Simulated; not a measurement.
# Cl4Sr4O2, r2SCAN: a self-consistent calculation at fixed positions

Program: an electronic-structure code (development build), plane waves with its own PAW datasets. The cell is a known structure type with other elements put in, then strained and with its atoms displaced. It was generated, and needn't be a real material.

## Input

Lengths are in Å, energies in eV and positions fractional. Keys for the starting density, mixing and convergence are left out.

```yaml
crystal:
  lattice:
    - [-0.016417, 0.037044, 6.013151]
    - [6.94229, 0.062774, -0.018795]
    - [3.534211, 6.068817, -2.978913]
  atoms:
    - { symbol: Cl, position: [0.838437, 0.306266, 0.667212] }
    - { symbol: Cl, position: [0.144946, 0.698103, 0.30305] }
    - { symbol: Cl, position: [0.624031, 0.02305, 0.303758] }
    - { symbol: Cl, position: [0.350471, 0.973397, 0.724937] }
    - { symbol: Sr, position: [0.585834, 0.556679, 0.205255] }
    - { symbol: Sr, position: [0.419576, 0.427036, 0.819937] }
    - { symbol: Sr, position: [0.932178, 0.755427, 0.852262] }
    - { symbol: Sr, position: [0.091828, 0.245899, 0.198744] }
    - { symbol: O, position: [0.241917, 0.521172, 0.978037] }
    - { symbol: O, position: [0.766485, 0.481403, 0.001806] }
kpoints:
  mp_grid: { grid: [4, 3, 3], shift: [0.5, 0.5, 0.0] }
magnetization:
  spin_polarized: false
scf:
  occupations: { method: gaussian, width: 0.0843 }
  lower_state_search: "off"
hamiltonian:
  pseudopotentials: { kind: paw }
  xc: r2scan
basis:
  ecutwfc: 500
```

## Result

- Free energy: -19713.3910 eV per cell, -1971.3391 eV per atom (its zero depends on the PAW datasets)
- Energy extrapolated to zero smearing: -19713.3910 eV per cell
- Valence electrons: 80
- k-points at the start of the run: 18
- Spin: not polarised

Electrons near each atom are the smooth valence density's integral over a sphere (radii in Å: Cl 1.28, Sr 1.40, O 0.95). The spheres may overlap, only waves up to 11 Å⁻¹ are summed, and the values aren't ionic charges.

| Atom | Electrons |
|---|---|
| Cl 1 | 6.24 |
| Cl 2 | 6.23 |
| Cl 3 | 6.22 |
| Cl 4 | 6.23 |
| Sr 5 | 8.14 |
| Sr 6 | 8.25 |
| Sr 7 | 8.38 |
| Sr 8 | 8.30 |
| O 9 | 5.86 |
| O 10 | 5.87 |

Long-wave Fourier components of the smooth valence density, as its integral over the cell times exp(-iG·r), in electrons:

| h k l | d, Å | Re | Im |
|---|---|---|---|
| 0 1 1 | 6.070 | -17.2 | 2.92 |
| 0 0 1 | 6.055 | 16.4 | -0.94 |
| 0 1 0 | 5.976 | -17.5 | -0.46 |
| 1 0 0 | 5.412 | 0.08 | -1.02 |
| 1 0 -1 | 5.359 | 0.26 | -1.09 |
| 1 -1 -1 | 4.557 | -0.14 | -1.42 |
| 1 1 0 | 4.532 | 3.06 | 0.50 |
| 1 1 1 | 3.666 | -4.53 | 3.68 |
| 1 -1 -2 | 3.646 | -6.79 | -1.78 |
| 1 -1 0 | 3.637 | -0.56 | -2.27 |
| 1 1 -1 | 3.592 | 3.77 | 1.03 |
| 0 1 2 | 3.517 | -19.8 | 1.11 |
| 0 2 1 | 3.471 | -7.12 | 1.51 |
| 0 1 -1 | 3.462 | -14.8 | 1.88 |

This state isn't known to be the ground state.
